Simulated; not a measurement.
# Tl8Co4, r2SCAN: a self-consistent calculation at fixed positions

Program: an electronic-structure code (development build), plane waves with its own PAW datasets. The cell is a known structure type with other elements put in, at an estimated volume. It was generated, and needn't be a real material.

## Input

Lengths are in Å, energies in eV and positions fractional. Keys for the starting density, mixing and convergence are left out.

```yaml
crystal:
  lattice:
    - [5.708013, 0.0, 0.0]
    - [-2.854007, 4.94329, 0.0]
    - [0.0, 0.0, 9.287148]
  atoms:
    - { symbol: Tl, position: [0.83031, 0.66062, 0.25] }
    - { symbol: Tl, position: [0.16969, 0.83031, 0.75] }
    - { symbol: Tl, position: [0.33938, 0.16969, 0.25] }
    - { symbol: Tl, position: [0.16969, 0.33938, 0.75] }
    - { symbol: Tl, position: [0.83031, 0.16969, 0.25] }
    - { symbol: Tl, position: [0.66062, 0.83031, 0.75] }
    - { symbol: Tl, position: [0.0, 0.0, 0.0] }
    - { symbol: Tl, position: [0.0, 0.0, 0.5] }
    - { symbol: Co, position: [0.3333, 0.6667, 0.06161] }
    - { symbol: Co, position: [0.6666, 0.3333, 0.56161] }
    - { symbol: Co, position: [0.3333, 0.6667, 0.43839] }
    - { symbol: Co, position: [0.6667, 0.3334, 0.93839] }
kpoints:
  mp_grid: { grid: [4, 4, 2], shift: [0.0, 0.0, 0.0] }
magnetization:
  spin_polarized: false
scf:
  occupations: { method: fermi_dirac }
  lower_state_search: "off"
hamiltonian:
  pseudopotentials: { kind: paw }
  xc: r2scan
basis:
  ecutwfc: 500
```

## Result

- Free energy: -112175.8213 eV per cell, -9347.9851 eV per atom (its zero depends on the PAW datasets)
- Energy extrapolated to zero smearing: -112175.4566 eV per cell
- Valence electrons: 172
- k-points at the start of the run: 14
- Spin: not polarised

Electrons near each atom are the smooth valence density's integral over a sphere (radii in Å: Tl 1.40, Co 1.39). The spheres may overlap, only waves up to 11 Å⁻¹ are summed, and the values aren't ionic charges.

| Atom | Electrons |
|---|---|
| Tl 1 | 11.48 |
| Tl 2 | 11.48 |
| Tl 3 | 11.48 |
| Tl 4 | 11.48 |
| Tl 5 | 11.48 |
| Tl 6 | 11.48 |
| Tl 7 | 11.47 |
| Tl 8 | 11.47 |
| Co 9 | 15.90 |
| Co 10 | 15.90 |
| Co 11 | 15.90 |
| Co 12 | 15.90 |

Long-wave Fourier components of the smooth valence density, as its integral over the cell times exp(-iG·r), in electrons:

| h k l | d, Å | Re | Im |
|---|---|---|---|
| 0 1 0 | 4.943 | -1.35 | 0.00 |
| 1 0 0 | 4.943 | -1.35 | 0.00 |
| 1 -1 0 | 4.943 | -1.36 | -0.01 |
| 0 0 2 | 4.644 | 3.60 | 0.00 |
| 1 0 1 | 4.364 | -2.10 | 0.00 |
| 1 0 -1 | 4.364 | 2.12 | 0.01 |
| 0 1 1 | 4.364 | 2.10 | 0.00 |
| 0 1 -1 | 4.364 | -2.12 | 0.01 |
| 1 -1 1 | 4.364 | 2.11 | 0.01 |
| 1 -1 -1 | 4.364 | -2.11 | -0.01 |
| 1 0 2 | 3.385 | -10.2 | 0.00 |
| 1 0 -2 | 3.385 | -10.2 | -0.01 |
| 0 1 2 | 3.385 | -10.2 | 0.00 |
| 0 1 -2 | 3.385 | -10.2 | 0.01 |

This state isn't known to be the ground state.
